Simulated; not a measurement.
# Cs2Se2La2, a composed functional: a self-consistent calculation at fixed positions

Program: an electronic-structure code (development build), plane waves with its own PAW datasets. The cell is a known structure type with other elements put in, then strained and with its atoms displaced. It was generated, and needn't be a real material.

## Input

Lengths are in Å, energies in eV and positions fractional. Keys for the starting density, mixing and convergence are left out.

```yaml
crystal:
  lattice:
    - [5.213818, -0.051574, -0.005152]
    - [-0.051574, 5.169831, 0.00382]
    - [-0.00835, 0.006191, 8.468523]
  atoms:
    - { symbol: Cs, position: [0.211565, 0.203058, 0.657293] }
    - { symbol: Cs, position: [0.688281, 0.647401, 0.357762] }
    - { symbol: Se, position: [0.269438, 0.289499, 0.24631] }
    - { symbol: Se, position: [0.73631, 0.758376, 0.809532] }
    - { symbol: La, position: [0.748096, 0.221684, 0.963759] }
    - { symbol: La, position: [0.236193, 0.711246, 0.022375] }
kpoints:
  mp_grid: { grid: [4, 4, 2], shift: [0.5, 0.0, 0.0] }
magnetization:
  spin_polarized: false
scf:
  occupations: { method: fermi_dirac, width: 0.0903 }
  lower_state_search: "off"
hamiltonian:
  pseudopotentials: { kind: paw }
  xc: { exchange: rpbe, correlation: pbe }
basis:
  ecutwfc: 420
```

## Result

- Free energy: -34834.5962 eV per cell, -5805.7660 eV per atom (its zero depends on the PAW datasets)
- Energy extrapolated to zero smearing: -34834.5128 eV per cell
- Valence electrons: 72
- k-points at the start of the run: 16
- Spin: not polarised

Electrons near each atom are the smooth valence density's integral over a sphere (radii in Å: Cs 1.40, Se 1.40, La 1.40). The spheres may overlap, only waves up to 11 Å⁻¹ are summed, and the values aren't ionic charges.

| Atom | Electrons |
|---|---|
| Cs 1 | 6.73 |
| Cs 2 | 6.74 |
| Se 3 | 15.04 |
| Se 4 | 15.12 |
| La 5 | 8.36 |
| La 6 | 8.30 |

Long-wave Fourier components of the smooth valence density, as its integral over the cell times exp(-iG·r), in electrons:

| h k l | d, Å | Re | Im |
|---|---|---|---|
| 0 0 1 | 8.469 | 15.7 | 0.15 |
| 1 0 0 | 5.213 | -3.19 | -0.20 |
| 0 1 0 | 5.169 | -5.04 | -0.73 |
| 1 0 -1 | 4.443 | 20.6 | 1.14 |
| 1 0 1 | 4.436 | -19.5 | 7.24 |
| 0 1 1 | 4.415 | -14.7 | 12.7 |
| 0 1 -1 | 4.409 | 16.4 | -3.46 |
| 0 0 2 | 4.234 | -13.8 | 9.78 |
| 1 -1 0 | 3.708 | 22.3 | 3.78 |
| 1 1 0 | 3.635 | -19.3 | 1.13 |
| 1 -1 -1 | 3.399 | -8.57 | 3.88 |
| 1 -1 1 | 3.393 | -9.89 | 1.97 |
| 1 1 -1 | 3.340 | 3.55 | 6.07 |
| 1 1 1 | 3.340 | 11.1 | 4.64 |

This state isn't known to be the ground state.
